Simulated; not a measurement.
# GaO2CuMg2Ag2, a composed functional +U: a self-consistent calculation at fixed positions

Program: an electronic-structure code (development build), plane waves with its own PAW datasets. The cell is a stack of two films. It was generated, and needn't be a real material.

## Input

Lengths are in Å, energies in eV and positions fractional. Keys for the starting density, mixing and convergence are left out.

```yaml
crystal:
  lattice:
    - [3.241856, 0.013021, 0.016969]
    - [0.796457, 3.027076, -0.058229]
    - [0.068762, -0.270094, 12.808149]
  atoms:
    - { symbol: Ga, position: [0.374201, 0.946962, 0.128899] }
    - { symbol: O, position: [0.016226, 0.586577, 0.063796] }
    - { symbol: O, position: [0.703938, 0.270244, 0.193191] }
    - { symbol: Cu, position: [0.737433, 0.241135, 0.327655] }
    - { symbol: Mg, position: [0.578454, 0.142015, 0.612885] }
    - { symbol: Mg, position: [0.548835, 0.131688, 0.911089] }
    - { symbol: Ag, position: [0.054247, 0.681272, 0.473155] }
    - { symbol: Ag, position: [0.080979, 0.671865, 0.764498] }
kpoints:
  mp_grid: { grid: [6, 6, 2], shift: [0.0, 0.5, 0.5] }
magnetization:
  spin_polarized: true
scf:
  occupations: { method: fermi_dirac }
hamiltonian:
  pseudopotentials: { kind: paw }
  xc: { exchange: r2scan, correlation: pbe }
  hubbard: { projectors: atomic, sites: [{ species: Cu, l: d, u_eff: 3.55 }] }
basis:
  ecutwfc: 500
```

## Result

- Free energy: -30615.3646 eV per cell, -3826.9206 eV per atom (its zero depends on the PAW datasets)
- Energy extrapolated to zero smearing: -30615.3465 eV per cell
- Valence electrons: 102
- k-points at the start of the run: 36
- Spin: collinear, with every site's spin moment under 0.01 μB

Electrons near each atom are the smooth valence density's integral over a sphere (radii in Å: Ga 1.40, O 0.95, Cu 1.40, Mg 1.40, Ag 1.40). The spheres may overlap, only waves up to 11 Å⁻¹ are summed, and the values aren't ionic charges.

| Atom | Electrons |
|---|---|
| Ga 1 | 12.36 |
| O 2 | 5.63 |
| O 3 | 5.80 |
| Cu 4 | 18.97 |
| Mg 5 | 9.03 |
| Mg 6 | 8.83 |
| Ag 7 | 18.10 |
| Ag 8 | 18.12 |

Eigenvalues of the Hubbard occupation matrices (spin up; spin down):

- Cu 4 3d: 0.95 0.99 0.99 1.00 1.00; 0.95 0.99 0.99 1.00 1.00

Long-wave Fourier components of the smooth valence density, as its integral over the cell times exp(-iG·r), in electrons:

| h k l | d, Å | Re | Im |
|---|---|---|---|
| 0 0 1 | 12.799 | -8.27 | -6.68 |
| 0 0 2 | 6.400 | -6.30 | 3.28 |
| 0 0 3 | 4.266 | -8.48 | -14.8 |
| 0 0 4 | 3.200 | -3.25 | -6.10 |
| 1 0 0 | 3.131 | 6.21 | 7.16 |
| 1 0 1 | 3.056 | 2.50 | -0.84 |
| 1 0 -1 | 3.027 | -26.2 | -13.8 |
| 0 1 0 | 3.022 | 2.78 | -1.74 |
| 0 1 -1 | 2.969 | 23.7 | 3.42 |
| 0 1 1 | 2.914 | -9.71 | -5.25 |
| 1 0 2 | 2.836 | -10.2 | 0.91 |
| 1 0 -2 | 2.790 | 13.2 | -16.2 |
| 0 1 -2 | 2.778 | -6.57 | 16.6 |
| 0 1 2 | 2.689 | 7.51 | 2.15 |

This state isn't known to be the ground state.
